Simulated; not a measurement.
# Ba3MgTa2O9, PBE: a self-consistent calculation at fixed positions

Program: an electronic-structure code (development build), plane waves with its own PAW datasets. The cell is strained, with displaced atoms. It was generated, and needn't be a real material.

## Input

Lengths are in Å, energies in eV and positions fractional. Keys for the starting density, mixing and convergence are left out.

```yaml
crystal:
  lattice:
    - [5.630863, 0.141018, -0.102571]
    - [-2.693302, 5.029018, 0.066926]
    - [-0.126019, 0.022188, 7.102822]
  atoms:
    - { symbol: Ba, position: [0.33193, 0.664554, 0.668233] }
    - { symbol: Ba, position: [0.672261, 0.368026, 0.351445] }
    - { symbol: Ba, position: [0.998019, 0.038564, 0.99874] }
    - { symbol: Mg, position: [0.99295, 0.959765, 0.514911] }
    - { symbol: Ta, position: [0.379764, 0.703331, 0.163496] }
    - { symbol: Ta, position: [0.671995, 0.331143, 0.838803] }
    - { symbol: O, position: [0.484857, 0.975989, 0.992989] }
    - { symbol: O, position: [0.025083, 0.494237, 0.993826] }
    - { symbol: O, position: [0.491656, 0.520381, 0.977971] }
    - { symbol: O, position: [0.155935, 0.32487, 0.331337] }
    - { symbol: O, position: [0.709593, 0.870303, 0.296982] }
    - { symbol: O, position: [0.192123, 0.830618, 0.326621] }
    - { symbol: O, position: [0.3499, 0.209438, 0.665985] }
    - { symbol: O, position: [0.812172, 0.627104, 0.653117] }
    - { symbol: O, position: [0.832937, 0.178241, 0.651149] }
kpoints:
  mp_grid: { grid: [4, 4, 3], shift: [0.0, 0.0, 0.5] }
magnetization:
  spin_polarized: false
scf:
  occupations: { method: fermi_dirac }
  lower_state_search: "off"
hamiltonian:
  pseudopotentials: { kind: paw }
  xc: pbe
basis:
  ecutwfc: 420
```

## Result

- Free energy: -44763.1810 eV per cell, -2984.2121 eV per atom (its zero depends on the PAW datasets)
- Energy extrapolated to zero smearing: -44763.1809 eV per cell
- Valence electrons: 120
- k-points at the start of the run: 26
- Spin: not polarised

Electrons near each atom are the smooth valence density's integral over a sphere (radii in Å: Ba 1.40, Mg 1.40, Ta 1.40, O 0.95). The spheres may overlap, only waves up to 11 Å⁻¹ are summed, and the values aren't ionic charges.

| Atom | Electrons |
|---|---|
| Ba 1 | 7.45 |
| Ba 2 | 7.45 |
| Ba 3 | 7.47 |
| Mg 4 | 9.62 |
| Ta 5 | 12.12 |
| Ta 6 | 11.60 |
| O 7 | 5.86 |
| O 8 | 5.74 |
| O 9 | 5.79 |
| O 10 | 5.61 |
| O 11 | 5.77 |
| O 12 | 5.72 |
| O 13 | 5.71 |
| O 14 | 5.77 |
| O 15 | 5.69 |

Long-wave Fourier components of the smooth valence density, as its integral over the cell times exp(-iG·r), in electrons:

| h k l | d, Å | Re | Im |
|---|---|---|---|
| 0 0 1 | 7.099 | 2.13 | 1.32 |
| 0 1 0 | 5.095 | -2.42 | 0.95 |
| 1 0 0 | 5.029 | -2.98 | 1.66 |
| 1 -1 0 | 4.824 | -0.98 | 2.82 |
| 1 0 -1 | 4.160 | -2.43 | -1.57 |
| 0 1 1 | 4.154 | 6.04 | -3.79 |
| 0 1 -1 | 4.125 | -23.1 | 5.07 |
| 1 -1 -1 | 4.056 | -24.4 | 6.89 |
| 1 0 1 | 4.049 | -24.0 | -2.00 |
| 1 -1 1 | 3.927 | 1.48 | 6.38 |
| 0 0 2 | 3.550 | 0.51 | -1.19 |
| 1 1 0 | 2.973 | 16.3 | -3.09 |
| 1 0 -2 | 2.940 | 14.5 | -1.17 |
| 0 1 2 | 2.923 | 15.3 | -2.02 |

This state isn't known to be the ground state.
